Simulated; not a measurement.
# MnK2F6, PBE: a self-consistent calculation at fixed positions

Program: an electronic-structure code (development build), plane waves with its own PAW datasets. The cell is a known structure type with other elements put in, at an estimated volume. It was generated, and needn't be a real material.

## Input

Lengths are in Å, energies in eV and positions fractional. Keys for the starting density, mixing and convergence are left out.

```yaml
crystal:
  lattice:
    - [0.0, 4.10504899, 4.10504899]
    - [4.10504899, 0.0, 4.10504899]
    - [4.10504899, 4.10504899, 0.0]
  atoms:
    - { symbol: Mn, position: [0.0, 0.0, 0.0], spin: 3.0 }
    - { symbol: K, position: [0.25, 0.25, 0.25] }
    - { symbol: K, position: [0.75, 0.75, 0.75] }
    - { symbol: F, position: [0.774290394, 0.225709606, 0.225709606] }
    - { symbol: F, position: [0.225709606, 0.774290394, 0.774290394] }
    - { symbol: F, position: [0.225709606, 0.774290394, 0.225709606] }
    - { symbol: F, position: [0.774290394, 0.225709606, 0.774290394] }
    - { symbol: F, position: [0.225709606, 0.225709606, 0.774290394] }
    - { symbol: F, position: [0.774290394, 0.774290394, 0.225709606] }
kpoints:
  mp_grid: { grid: [4, 4, 4], shift: [0.0, 0.0, 0.0] }
magnetization:
  spin_polarized: true
scf:
  occupations: { method: fermi_dirac }
hamiltonian:
  pseudopotentials: { kind: paw }
  xc: pbe
basis:
  ecutwfc: 420
```

## Result

- Free energy: -11832.3153 eV per cell, -1314.7017 eV per atom (its zero depends on the PAW datasets)
- Energy extrapolated to zero smearing: -11832.3153 eV per cell
- Valence electrons: 75
- k-points at the start of the run: 8
- Spin: collinear
- Total spin moment of the cell: about 3.0 μB

Electrons near each atom are the smooth valence density's integral over a sphere (radii in Å: Mn 1.40, K 1.40, F 0.96). The spheres may overlap, only waves up to 11 Å⁻¹ are summed, and the values aren't ionic charges. The spin moments are the program's own, from other spheres that don't overlap.

| Atom | Electrons | Spin moment, μB |
|---|---|---|
| Mn 1 | 16.00 | 2.42 |
| K 2 | 7.81 | 0.00 |
| K 3 | 7.81 | 0.00 |
| F 4 | 6.69 | 0.03 |
| F 5 | 6.69 | 0.03 |
| F 6 | 6.69 | 0.03 |
| F 7 | 6.69 | 0.03 |
| F 8 | 6.69 | 0.03 |
| F 9 | 6.69 | 0.03 |

Long-wave Fourier components of the smooth valence density, as its integral over the cell times exp(-iG·r), in electrons:

| h k l | d, Å | Re | Im |
|---|---|---|---|
| 0 0 1 | 4.740 | 18.1 | 0.00 |
| 0 1 0 | 4.740 | 18.1 | 0.00 |
| 1 0 0 | 4.740 | 18.1 | 0.00 |
| 1 1 1 | 4.740 | 18.1 | 0.00 |
| 0 1 1 | 4.105 | 12.1 | 0.00 |
| 1 0 1 | 4.105 | 12.1 | 0.00 |
| 1 1 0 | 4.105 | 12.1 | 0.00 |
| 0 1 -1 | 2.903 | 9.95 | 0.00 |
| 1 0 -1 | 2.903 | 9.95 | 0.00 |
| 1 1 2 | 2.903 | 9.95 | 0.00 |
| 1 2 1 | 2.903 | 9.95 | 0.00 |
| 1 -1 0 | 2.903 | 9.95 | 0.00 |
| 2 1 1 | 2.903 | 9.95 | 0.00 |
| 0 1 2 | 2.475 | 7.56 | 0.00 |

This state isn't known to be the ground state.
